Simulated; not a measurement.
# Tl3Pd3Gd3, PBE: a self-consistent calculation at fixed positions

Program: an electronic-structure code (development build), plane waves with its own PAW datasets. The cell is strained, with displaced atoms. It was generated, and needn't be a real material.

## Input

Lengths are in Å, energies in eV and positions fractional. Keys for the starting density, mixing and convergence are left out.

```yaml
crystal:
  lattice:
    - [3.837794, 6.574272, 0.159249]
    - [-3.738382, 6.516876, 0.308014]
    - [-0.072926, 0.132247, 3.709329]
  atoms:
    - { symbol: Tl, position: [0.250344, 0.743777, 0.998872] }
    - { symbol: Tl, position: [0.762608, 0.005895, 0.954249] }
    - { symbol: Tl, position: [0.970545, 0.237017, 0.038332] }
    - { symbol: Pd, position: [0.998813, 0.003684, 0.493273] }
    - { symbol: Pd, position: [0.319527, 0.323349, 0.002426] }
    - { symbol: Pd, position: [0.685294, 0.668895, 0.013308] }
    - { symbol: Gd, position: [0.579739, 0.426123, 0.528573] }
    - { symbol: Gd, position: [0.438739, 0.966134, 0.489442] }
    - { symbol: Gd, position: [0.985026, 0.592244, 0.503467] }
kpoints:
  mp_grid: { grid: [3, 3, 5], shift: [0.0, 0.5, 0.5] }
magnetization:
  spin_polarized: false
scf:
  occupations: { method: fermi_dirac }
  lower_state_search: "off"
hamiltonian:
  pseudopotentials: { kind: paw }
  xc: pbe
basis:
  ecutwfc: 420
```

## Result

- Free energy: -83229.1256 eV per cell, -9247.6806 eV per atom (its zero depends on the PAW datasets)
- Energy extrapolated to zero smearing: -83227.8778 eV per cell
- Valence electrons: 147
- k-points at the start of the run: 23
- Spin: not polarised

Electrons near each atom are the smooth valence density's integral over a sphere (radii in Å: Tl 1.40, Pd 1.40, Gd 1.40). The spheres may overlap, only waves up to 11 Å⁻¹ are summed, and the values aren't ionic charges.

| Atom | Electrons |
|---|---|
| Tl 1 | 11.56 |
| Tl 2 | 11.66 |
| Tl 3 | 11.75 |
| Pd 4 | 17.92 |
| Pd 5 | 17.32 |
| Pd 6 | 17.53 |
| Gd 7 | 15.97 |
| Gd 8 | 15.97 |
| Gd 9 | 15.98 |

Long-wave Fourier components of the smooth valence density, as its integral over the cell times exp(-iG·r), in electrons:

| h k l | d, Å | Re | Im |
|---|---|---|---|
| 1 0 0 | 6.600 | 2.10 | 5.48 |
| 1 1 0 | 6.532 | 0.42 | -1.78 |
| 0 1 0 | 6.502 | 0.88 | 3.74 |
| 2 1 0 | 3.804 | 20.3 | 6.69 |
| 1 -1 0 | 3.785 | 16.7 | -3.42 |
| 1 2 0 | 3.747 | 19.0 | -10.7 |
| 0 0 1 | 3.700 | 1.34 | 0.20 |
| 1 1 1 | 3.323 | -14.4 | 4.51 |
| 0 1 1 | 3.317 | -8.32 | -4.40 |
| 2 0 0 | 3.300 | 13.3 | 5.16 |
| 2 2 0 | 3.266 | 21.9 | -1.72 |
| 0 2 0 | 3.251 | 12.4 | -0.28 |
| 1 0 1 | 3.229 | -8.16 | -3.58 |
| 1 0 -1 | 3.226 | -3.73 | 1.29 |

This state isn't known to be the ground state.
